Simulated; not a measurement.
# ZnAl2Se4, PBE: a self-consistent calculation at fixed positions

Program: an electronic-structure code (development build), plane waves with its own PAW datasets. The cell is strained, with displaced atoms. It was generated, and needn't be a real material.

## Input

Lengths are in Å, energies in eV and positions fractional. Keys for the starting density, mixing and convergence are left out.

```yaml
crystal:
  lattice:
    - [-0.054754, 5.353726, 0.08811]
    - [5.577639, -0.054754, 0.019547]
    - [2.742084, 2.562225, -5.510531]
  atoms:
    - { symbol: Zn, position: [0.011455, 0.990432, 0.054276] }
    - { symbol: Al, position: [0.813541, 0.277251, 0.485492] }
    - { symbol: Se, position: [0.365389, 0.410453, 0.739839] }
    - { symbol: Se, position: [0.61663, 0.092938, 0.283806] }
    - { symbol: Se, position: [0.846452, 0.85378, 0.748779] }
    - { symbol: Se, position: [0.13306, 0.67394, 0.274976] }
    - { symbol: Al, position: [0.472148, 0.479224, 0.024764] }
kpoints:
  mp_grid: { grid: [4, 4, 3], shift: [0.5, 0.5, 0.0] }
magnetization:
  spin_polarized: false
scf:
  occupations: { method: fermi_dirac }
  lower_state_search: "off"
hamiltonian:
  pseudopotentials: { kind: paw }
  xc: pbe
basis:
  ecutwfc: 420
```

## Result

- Free energy: -26274.4363 eV per cell, -3753.4909 eV per atom (its zero depends on the PAW datasets)
- Energy extrapolated to zero smearing: -26274.4363 eV per cell
- Valence electrons: 82
- k-points at the start of the run: 24
- Spin: not polarised

Electrons near each atom are the smooth valence density's integral over a sphere (radii in Å: Zn 1.40, Al 1.40, Se 1.40). The spheres may overlap, only waves up to 11 Å⁻¹ are summed, and the values aren't ionic charges.

| Atom | Electrons |
|---|---|
| Zn 1 | 11.63 |
| Al 2 | 2.17 |
| Se 3 | 15.07 |
| Se 4 | 15.12 |
| Se 5 | 15.12 |
| Se 6 | 15.36 |
| Al 7 | 2.16 |

Long-wave Fourier components of the smooth valence density, as its integral over the cell times exp(-iG·r), in electrons:

| h k l | d, Å | Re | Im |
|---|---|---|---|
| 0 0 1 | 5.562 | 3.77 | -3.30 |
| 0 1 0 | 5.000 | 10.4 | 7.18 |
| 0 1 1 | 4.970 | 8.67 | -9.42 |
| 1 0 0 | 4.884 | 6.97 | 0.42 |
| 1 0 1 | 4.762 | 6.59 | -5.62 |
| 1 -1 0 | 3.901 | 9.34 | 1.76 |
| 1 1 1 | 3.823 | 7.90 | -11.0 |
| 1 -1 -1 | 3.221 | 17.9 | -42.7 |
| 1 1 0 | 3.193 | 9.20 | 43.5 |
| 1 -1 1 | 3.167 | 7.25 | 39.7 |
| 1 1 2 | 3.110 | 1.91 | -47.2 |
| 0 1 -1 | 3.099 | 6.06 | 10.2 |
| 1 0 -1 | 3.095 | 10.2 | 2.27 |
| 0 1 2 | 3.077 | 4.39 | -8.80 |

This state isn't known to be the ground state.
